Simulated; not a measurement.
# La2Co2AlC, r2SCAN with spin-orbit coupling: a self-consistent calculation at fixed positions

Program: an electronic-structure code (development build), plane waves with its own PAW datasets. The cell is strained, with displaced atoms. It was generated, and needn't be a real material.

## Input

Lengths are in Å, energies in eV and positions fractional. Keys for the starting density, mixing and convergence are left out.

```yaml
crystal:
  lattice:
    - [-2.09831, 3.123648, 4.56255]
    - [4.198478, -0.024623, 0.017421]
    - [2.062317, 3.212707, -4.639031]
  atoms:
    - { symbol: La, position: [0.203111, 0.6714, 0.806905] }
    - { symbol: La, position: [0.811924, 0.30269, 0.184317] }
    - { symbol: Co, position: [0.292248, 0.993916, 0.283723] }
    - { symbol: Co, position: [0.708844, 0.0097, 0.697566] }
    - { symbol: Al, position: [0.498059, 0.47437, 0.503453] }
    - { symbol: C, position: [0.017839, 0.993829, 0.999192] }
kpoints:
  mp_grid: { grid: [4, 5, 4], shift: [0.0, 0.0, 0.0] }
magnetization:
  noncollinear: true
  spin_orbit: true
scf:
  occupations: { method: fermi_dirac, width: 0.023 }
hamiltonian:
  pseudopotentials: { kind: paw_fr }
  xc: r2scan
basis:
  ecutwfc: 500
```

## Result

- Free energy: -23555.0195 eV per cell, -3925.8366 eV per atom (its zero depends on the PAW datasets)
- Energy extrapolated to zero smearing: -23555.0152 eV per cell
- Valence electrons: 63
- k-points at the start of the run: 42
- Spin: spinor wavefunctions, with every site's spin moment under 0.01 μB

Electrons near each atom are the smooth valence density's integral over a sphere (radii in Å: La 1.40, Co 1.39, Al 1.40, C 1.06). The spheres may overlap, only waves up to 11 Å⁻¹ are summed, and the values aren't ionic charges.

| Atom | Electrons |
|---|---|
| La 1 | 8.18 |
| La 2 | 8.17 |
| Co 3 | 17.13 |
| Co 4 | 16.90 |
| Al 5 | 2.24 |
| C 6 | 3.83 |

Long-wave Fourier components of the smooth valence density, as its integral over the cell times exp(-iG·r), in electrons:

| h k l | d, Å | Re | Im |
|---|---|---|---|
| 0 0 1 | 5.281 | -0.95 | -0.26 |
| 1 0 0 | 5.162 | -1.36 | -0.62 |
| 1 0 -1 | 4.608 | 24.5 | -1.42 |
| 0 1 0 | 3.832 | 25.4 | -0.79 |
| 1 -1 -1 | 3.809 | 26.4 | -1.17 |
| 1 -1 0 | 3.518 | -14.8 | 0.67 |
| 0 1 1 | 3.481 | -12.3 | -1.13 |
| 1 0 1 | 3.167 | -10.5 | -1.71 |
| 0 1 -1 | 2.824 | -0.08 | 0.95 |
| 1 0 -2 | 2.791 | -11.0 | 1.17 |
| 1 -1 -2 | 2.787 | 2.28 | -0.77 |
| 2 -1 -1 | 2.769 | 0.59 | -1.32 |
| 1 1 0 | 2.769 | 2.43 | 0.16 |
| 2 0 -1 | 2.738 | -10.1 | 0.63 |

A later search on this cell and these settings reached a state 5.5 meV per atom lower, so the state above isn't the ground state.
